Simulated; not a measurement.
# SmCl2, r2SCAN +U with spin-orbit coupling: a self-consistent calculation at fixed positions

Program: an electronic-structure code (development build), plane waves with its own PAW datasets. The cell is a known structure type with other elements put in, at an estimated volume, with no exact symmetry. It was generated, and needn't be a real material.

## Input

Lengths are in Å, energies in eV and positions fractional. Keys for the starting density, mixing and convergence are left out.

```yaml
crystal:
  lattice:
    - [0.0, 3.40239066, 3.40239066]
    - [3.40239066, 0.0, 3.40239066]
    - [3.40239066, 3.40239066, 0.0]
  atoms:
    - { symbol: Sm, position: [0.009044115, 0.002026401, 0.001536104] }
    - { symbol: Cl, position: [0.236881824, 0.297099956, 0.265738434] }
    - { symbol: Cl, position: [0.73929514, 0.751115579, 0.758722761] }
kpoints:
  mp_grid: { grid: [5, 5, 5], shift: [0.0, 0.0, 0.0] }
magnetization:
  noncollinear: true
  spin_orbit: true
scf:
  occupations: { method: fermi_dirac, width: 0.0195 }
hamiltonian:
  pseudopotentials: { kind: paw_fr }
  xc: r2scan
  hubbard:
    projectors: all-electron-ortho-atomic
    sites: [{ species: Sm, l: f, u_eff: 6.88 }]
basis:
  ecutwfc: 500
```

## Result

- Free energy: -10409.7058 eV per cell, -3469.9019 eV per atom (its zero depends on the PAW datasets)
- Energy extrapolated to zero smearing: -10409.7058 eV per cell
- Valence electrons: 30
- k-points at the start of the run: 63
- Spin: spinor wavefunctions, with every site's spin moment under 0.01 μB

Electrons near each atom are the smooth valence density's integral over a sphere (radii in Å: Sm 1.40, Cl 1.28). The spheres may overlap, only waves up to 11 Å⁻¹ are summed, and the values aren't ionic charges.

| Atom | Electrons |
|---|---|
| Sm 1 | 13.77 |
| Cl 2 | 6.31 |
| Cl 3 | 6.31 |

Eigenvalues of the Hubbard occupation matrices (spin and orbital together):

- Sm 1 4f: 0.00 0.00 0.00 0.00 0.00 0.00 0.01 0.01 1.00 1.00 1.00 1.00 1.00 1.00

Long-wave Fourier components of the smooth valence density, as its integral over the cell times exp(-iG·r), in electrons:

| h k l | d, Å | Re | Im |
|---|---|---|---|
| 0 0 1 | 3.929 | 10.7 | -0.09 |
| 0 1 0 | 3.929 | 9.51 | 0.07 |
| 1 0 0 | 3.929 | 10.9 | -0.61 |
| 1 1 1 | 3.929 | 12.4 | -1.09 |
| 0 1 1 | 3.402 | 1.83 | 1.67 |
| 1 0 1 | 3.402 | 1.47 | -0.65 |
| 1 1 0 | 3.402 | 1.57 | -0.05 |
| 0 1 -1 | 2.406 | 11.7 | -0.38 |
| 1 0 -1 | 2.406 | 11.7 | 0.39 |
| 1 1 2 | 2.406 | 11.5 | -1.69 |
| 1 2 1 | 2.406 | 11.3 | -2.01 |
| 1 -1 0 | 2.406 | 11.6 | 0.75 |
| 2 1 1 | 2.406 | 11.6 | -1.32 |
| 1 1 -1 | 2.052 | 5.15 | -0.33 |

A later search on this cell and these settings reached a state 1758 meV per atom lower, so the state above isn't the ground state. An open f shell has many self-consistent states, and a run often ends in a higher one.
